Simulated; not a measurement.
# P2Cu2Hf, a composed functional: a self-consistent calculation at fixed positions

Program: an electronic-structure code (development build), plane waves with its own PAW datasets. The cell is a crystal's, with a point defect. It was generated, and needn't be a real material.

## Input

Lengths are in Å, energies in eV and positions fractional. Keys for the starting density, mixing and convergence are left out.

```yaml
crystal:
  lattice:
    - [5.622863, 3.410864, -0.214611]
    - [-1.837844, 3.347741, 0.021777]
    - [1.70086, 3.309427, 6.178825]
  atoms:
    - { symbol: P, position: [0.049056, 0.379968, 0.232732] }
    - { symbol: P, position: [0.562283, 0.852079, 0.228352] }
    - { symbol: Cu, position: [0.35945, 0.663874, 0.623743] }
    - { symbol: Cu, position: [0.853897, 0.170044, 0.629542] }
    - { symbol: Hf, position: [0.485435, 0.509812, 0.989112] }
kpoints:
  mp_grid: { grid: [3, 5, 3], shift: [0.0, 0.0, 0.0] }
magnetization:
  spin_polarized: false
scf:
  occupations: { method: fermi_dirac }
  lower_state_search: "off"
hamiltonian:
  pseudopotentials: { kind: paw }
  xc: { exchange: b88, correlation: pbe }
basis:
  ecutwfc: 420
```

## Result

- Free energy: -30537.2840 eV per cell, -6107.4568 eV per atom (its zero depends on the PAW datasets)
- Energy extrapolated to zero smearing: -30537.2248 eV per cell
- Valence electrons: 74
- k-points at the start of the run: 23
- Spin: not polarised

Electrons near each atom are the smooth valence density's integral over a sphere (radii in Å: P 1.39, Cu 1.40, Hf 1.40). The spheres may overlap, only waves up to 11 Å⁻¹ are summed, and the values aren't ionic charges.

| Atom | Electrons |
|---|---|
| P 1 | 4.03 |
| P 2 | 4.23 |
| Cu 3 | 18.04 |
| Cu 4 | 18.05 |
| Hf 5 | 23.69 |

Long-wave Fourier components of the smooth valence density, as its integral over the cell times exp(-iG·r), in electrons:

| h k l | d, Å | Re | Im |
|---|---|---|---|
| 0 0 1 | 6.265 | -0.66 | 18.9 |
| 1 0 0 | 5.973 | -23.2 | -1.40 |
| 1 0 1 | 5.662 | -22.1 | -3.62 |
| 0 1 1 | 3.663 | -17.9 | 0.03 |
| 0 1 0 | 3.636 | -20.0 | 1.10 |
| 1 0 -1 | 3.632 | -18.2 | -0.35 |
| 1 0 2 | 3.424 | -18.4 | -4.50 |
| 1 1 1 | 3.363 | -1.93 | 30.0 |
| 2 0 1 | 3.280 | -0.69 | -24.4 |
| 1 -1 0 | 3.237 | 5.35 | 34.4 |
| 0 0 2 | 3.132 | 13.4 | -28.2 |
| 1 1 0 | 2.990 | 43.0 | -5.26 |
| 2 0 0 | 2.987 | 12.9 | 29.2 |
| 1 1 2 | 2.937 | 14.3 | -23.3 |

This state isn't known to be the ground state.
